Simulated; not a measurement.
# Ir2V2, a composed functional: a self-consistent calculation at fixed positions

Program: an electronic-structure code (development build), plane waves with its own PAW datasets. The cell matches entry 2310908 of the Crystallography Open Database, at 1.049 times its volume per atom.

## Input

Lengths are in Å, energies in eV and positions fractional. Keys for the starting density, mixing and convergence are left out.

```yaml
crystal:
  lattice:
    - [3.949509, 0.0, 0.0]
    - [0.0, 3.949509, 0.0]
    - [0.0, 0.0, 3.709714]
  atoms:
    - { symbol: Ir, position: [0.0, 0.0, 0.0] }
    - { symbol: V, position: [0.0, 0.5, 0.5] }
    - { symbol: V, position: [0.5, 0.0, 0.5] }
    - { symbol: Ir, position: [0.5, 0.5, 0.0] }
kpoints:
  mp_grid: { grid: [3, 3, 3], shift: [0, 0, 0] }
magnetization:
  spin_polarized: false
scf:
  occupations: { method: gaussian, width: 0.0215 }
hamiltonian:
  pseudopotentials: { kind: paw }
  xc: { exchange: pbe, correlation: pbe, exx: { coeff: 0.362 } }
basis:
  ecutwfc: 420
```

## Result

The hybrid ran on the mesh above. Its free energy and density were then corrected to a 5×5×5 mesh, by adding the change that a PBE run showed between the two meshes.

- Free energy: -29690.4622 eV per cell, -7422.6156 eV per atom (its zero depends on the PAW datasets)
- Valence electrons: 60
- k-points at the start of the run: 6
- Spin: not polarised

Electrons near each atom are the smooth valence density's integral over a sphere (radii in Å: Ir 1.40, V 1.40). The spheres may overlap, only waves up to 11 Å⁻¹ are summed, and the values aren't ionic charges.

| Atom | Electrons |
|---|---|
| Ir 1 | 16.15 |
| V 2 | 12.27 |
| V 3 | 12.27 |
| Ir 4 | 16.15 |

Long-wave Fourier components of the smooth valence density, as its integral over the cell times exp(-iG·r), in electrons:

| h k l | d, Å | Re | Im |
|---|---|---|---|
| 0 0 1 | 3.710 | 4.74 | 0.00 |
| 1 1 0 | 2.793 | 2.94 | 0.00 |
| 1 -1 0 | 2.793 | 2.94 | 0.00 |
| 1 1 1 | 2.231 | 26.1 | 0.00 |
| 1 1 -1 | 2.231 | 26.1 | 0.00 |
| 1 -1 1 | 2.231 | 26.1 | 0.00 |
| 1 -1 -1 | 2.231 | 26.1 | 0.00 |
| 0 2 0 | 1.975 | 21.9 | 0.00 |
| 2 0 0 | 1.975 | 21.9 | 0.00 |
| 0 0 2 | 1.855 | 19.8 | 0.00 |
| 0 2 1 | 1.743 | -0.82 | 0.00 |
| 0 2 -1 | 1.743 | -0.82 | 0.00 |
| 2 0 1 | 1.743 | -0.82 | 0.00 |
| 2 0 -1 | 1.743 | -0.82 | 0.00 |

This state isn't known to be the ground state.
